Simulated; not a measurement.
# Ti3Au, a composed functional: a self-consistent calculation at fixed positions

Program: an electronic-structure code (development build), plane waves with its own PAW datasets. The cell is strained, with displaced atoms. It was generated, and needn't be a real material.

## Input

Lengths are in Å, energies in eV and positions fractional. Keys for the starting density, mixing and convergence are left out.

```yaml
crystal:
  lattice:
    - [4.286607, 0.015371, -0.073129]
    - [0.015371, 4.147768, 0.032433]
    - [-0.073129, 0.032433, 4.132351]
  atoms:
    - { symbol: Ti, position: [0.993775, 0.527879, 0.518993], spin: 1.0 }
    - { symbol: Ti, position: [0.520348, 0.015094, 0.510643], spin: -1.0 }
    - { symbol: Ti, position: [0.555799, 0.507806, 0.002725], spin: 1.0 }
    - { symbol: Au, position: [0.011037, 0.986056, 0.004643] }
kpoints:
  mp_grid: { grid: [4, 4, 4], shift: [0, 0, 0] }
magnetization:
  spin_polarized: true
scf:
  occupations: { method: fermi_dirac, width: 0.0601 }
hamiltonian:
  pseudopotentials: { kind: paw }
  xc:
    exchange: pbe
    correlation: pbe
    exx: { coeff: 0.14, omega: 0.196 }
basis:
  ecutwfc: 420
```

## Result

- Free energy: -20649.3028 eV per cell, -5162.3257 eV per atom (its zero depends on the PAW datasets)
- Energy extrapolated to zero smearing: -20649.2859 eV per cell
- Valence electrons: 55
- k-points at the start of the run: 36
- Spin: collinear
- Total spin moment of the cell: about -0.3 μB

Electrons near each atom are the smooth valence density's integral over a sphere (radii in Å: Ti 1.40, Au 1.40). The spheres may overlap, only waves up to 11 Å⁻¹ are summed, and the values aren't ionic charges. The spin moments are the program's own, from other spheres that don't overlap.

| Atom | Electrons | Spin moment, μB |
|---|---|---|
| Ti 1 | 10.76 | 0.25 |
| Ti 2 | 10.76 | -0.99 |
| Ti 3 | 10.78 | 0.51 |
| Au 4 | 17.99 | -0.01 |

Long-wave Fourier components of the smooth valence density, as its integral over the cell times exp(-iG·r), in electrons:

| h k l | d, Å | Re | Im |
|---|---|---|---|
| 1 0 0 | 4.285 | 6.26 | 3.70 |
| 0 1 0 | 4.147 | 5.64 | 2.44 |
| 0 0 1 | 4.130 | 5.66 | 1.10 |
| 1 0 -1 | 3.027 | 5.09 | 0.28 |
| 1 1 0 | 2.991 | 4.18 | -0.07 |
| 1 -1 0 | 2.969 | 4.19 | -5.27 |
| 0 1 1 | 2.950 | 4.21 | 0.22 |
| 1 0 1 | 2.923 | 4.76 | 0.55 |
| 0 1 -1 | 2.904 | 4.28 | 1.36 |
| 1 -1 -1 | 2.452 | 26.7 | -0.71 |
| 1 1 -1 | 2.438 | 26.7 | -2.80 |
| 1 1 1 | 2.408 | 25.9 | -5.64 |
| 1 -1 1 | 2.371 | 25.9 | -3.49 |
| 2 0 0 | 2.142 | 21.9 | -5.43 |

This state isn't known to be the ground state.
